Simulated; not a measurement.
# Cu2S2Fe2O2, PBE +U: a self-consistent calculation at fixed positions

Program: an electronic-structure code (development build), plane waves with its own PAW datasets. The cell is strained, with displaced atoms. It was generated, and needn't be a real material.

## Input

Lengths are in Å, energies in eV and positions fractional. Keys for the starting density, mixing and convergence are left out.

```yaml
crystal:
  lattice:
    - [3.97163, -0.074053, -0.023975]
    - [-0.074053, 3.881958, -0.009496]
    - [-0.05423, -0.021479, 8.528737]
  atoms:
    - { symbol: Cu, position: [0.699143, 0.236482, 0.485366] }
    - { symbol: Cu, position: [0.261181, 0.689223, 0.509644] }
    - { symbol: S, position: [0.260911, 0.338967, 0.345084] }
    - { symbol: S, position: [0.802588, 0.708191, 0.653859] }
    - { symbol: Fe, position: [0.298177, 0.746389, 0.01222] }
    - { symbol: Fe, position: [0.756231, 0.141848, 0.003026] }
    - { symbol: O, position: [0.179199, 0.211875, 0.914945] }
    - { symbol: O, position: [0.789258, 0.776437, 0.069745] }
kpoints:
  mp_grid: { grid: [5, 5, 2], shift: [0.5, 0.5, 0.5] }
magnetization:
  spin_polarized: true
scf:
  occupations: { method: fermi_dirac }
hamiltonian:
  pseudopotentials: { kind: paw }
  xc: pbe
  hubbard:
    projectors: all-electron-ortho-atomic
    sites:
      - { species: Cu, l: d, u_eff: 5.74 }
      - { species: Fe, l: d, u_eff: 6.4 }
    double_counting: amf
basis:
  ecutwfc: 420
```

## Result

- Free energy: -25153.0036 eV per cell, -3144.1255 eV per atom (its zero depends on the PAW datasets)
- Energy extrapolated to zero smearing: -25152.9235 eV per cell
- Valence electrons: 94
- k-points at the start of the run: 25
- Spin: collinear
- Total spin moment of the cell: about 0.3 μB

Electrons near each atom are the smooth valence density's integral over a sphere (radii in Å: Cu 1.40, S 1.32, Fe 1.40, O 0.95). The spheres may overlap, only waves up to 11 Å⁻¹ are summed, and the values aren't ionic charges. The spin moments are the program's own, from other spheres that don't overlap.

| Atom | Electrons | Spin moment, μB |
|---|---|---|
| Cu 1 | 18.67 | 0.01 |
| Cu 2 | 19.05 | 0.01 |
| S 3 | 5.64 | 0.01 |
| S 4 | 5.30 | 0.01 |
| Fe 5 | 15.39 | 0.01 |
| Fe 6 | 16.96 | 0.19 |
| O 7 | 5.63 | -0.04 |
| O 8 | 5.96 | 0.11 |

Long-wave Fourier components of the smooth valence density, as its integral over the cell times exp(-iG·r), in electrons:

| h k l | d, Å | Re | Im |
|---|---|---|---|
| 0 0 1 | 8.528 | -2.04 | -1.52 |
| 0 0 2 | 4.264 | 61.4 | -0.89 |
| 1 0 0 | 3.969 | -5.05 | -0.06 |
| 0 1 0 | 3.880 | 2.29 | 2.13 |
| 1 0 -1 | 3.616 | 4.69 | -0.34 |
| 1 0 1 | 3.581 | 5.85 | 4.26 |
| 0 1 -1 | 3.539 | 17.1 | 3.27 |
| 0 1 1 | 3.525 | 13.2 | 4.12 |
| 1 0 -2 | 2.924 | -12.9 | 1.08 |
| 1 0 2 | 2.887 | -1.05 | 0.38 |
| 0 1 -2 | 2.877 | -12.3 | 1.68 |
| 0 1 2 | 2.862 | 20.8 | 2.53 |
| 0 0 3 | 2.843 | -0.35 | -4.32 |
| 1 -1 0 | 2.828 | -32.3 | 14.0 |

This state isn't known to be the ground state.
